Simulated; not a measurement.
# NaCd4As3, PBE: a self-consistent calculation at fixed positions

Program: an electronic-structure code (development build), plane waves with its own PAW datasets. The cell is strained, with displaced atoms. It was generated, and needn't be a real material.

## Input

Lengths are in Å, energies in eV and positions fractional. Keys for the starting density, mixing and convergence are left out.

```yaml
crystal:
  lattice:
    - [2.139666, 3.695926, 0.00554]
    - [-2.206944, 3.734769, 0.0244]
    - [-0.025108, -2.433333, 10.974811]
  atoms:
    - { symbol: Na, position: [0.496884, 0.489496, 0.498934] }
    - { symbol: Cd, position: [0.074569, 0.098276, 0.284006] }
    - { symbol: Cd, position: [0.912025, 0.895926, 0.716264] }
    - { symbol: Cd, position: [0.28992, 0.308554, 0.897313] }
    - { symbol: Cd, position: [0.701434, 0.703603, 0.100988] }
    - { symbol: As, position: [0.216208, 0.238758, 0.655599] }
    - { symbol: As, position: [0.765967, 0.771487, 0.341959] }
    - { symbol: As, position: [0.997583, 0.002692, 0.999951] }
kpoints:
  mp_grid: { grid: [5, 5, 2], shift: [0.5, 0.5, 0.0] }
magnetization:
  spin_polarized: false
scf:
  occupations: { method: fermi_dirac, width: 0.0369 }
  lower_state_search: "off"
hamiltonian:
  pseudopotentials: { kind: paw }
  xc: pbe
basis:
  ecutwfc: 420
```

## Result

- Free energy: -49073.8246 eV per cell, -6134.2281 eV per atom (its zero depends on the PAW datasets)
- Energy extrapolated to zero smearing: -49073.8245 eV per cell
- Valence electrons: 134
- k-points at the start of the run: 26
- Spin: not polarised

Electrons near each atom are the smooth valence density's integral over a sphere (radii in Å: Na 1.40, Cd 1.40, As 1.40). The spheres may overlap, only waves up to 11 Å⁻¹ are summed, and the values aren't ionic charges.

| Atom | Electrons |
|---|---|
| Na 1 | 8.29 |
| Cd 2 | 18.88 |
| Cd 3 | 18.88 |
| Cd 4 | 18.79 |
| Cd 5 | 18.80 |
| As 6 | 14.22 |
| As 7 | 14.22 |
| As 8 | 14.17 |

Long-wave Fourier components of the smooth valence density, as its integral over the cell times exp(-iG·r), in electrons:

| h k l | d, Å | Re | Im |
|---|---|---|---|
| 0 0 1 | 10.984 | 12.5 | 0.00 |
| 0 0 2 | 5.492 | -11.0 | 0.12 |
| 0 1 0 | 3.761 | 21.4 | 0.08 |
| 1 0 0 | 3.697 | 25.9 | 1.12 |
| 1 1 -1 | 3.688 | 26.2 | 1.17 |
| 0 1 -1 | 3.676 | -14.1 | 2.36 |
| 0 0 3 | 3.661 | 34.2 | 0.17 |
| 1 0 -1 | 3.634 | -17.2 | -0.88 |
| 1 1 0 | 3.630 | -15.8 | 1.09 |
| 0 1 1 | 3.451 | 22.0 | -0.76 |
| 1 0 1 | 3.388 | 24.9 | 0.91 |
| 1 1 -2 | 3.377 | 18.4 | -0.95 |
| 0 1 -2 | 3.264 | -33.6 | -0.61 |
| 1 1 1 | 3.247 | -36.2 | -1.63 |

This state isn't known to be the ground state.
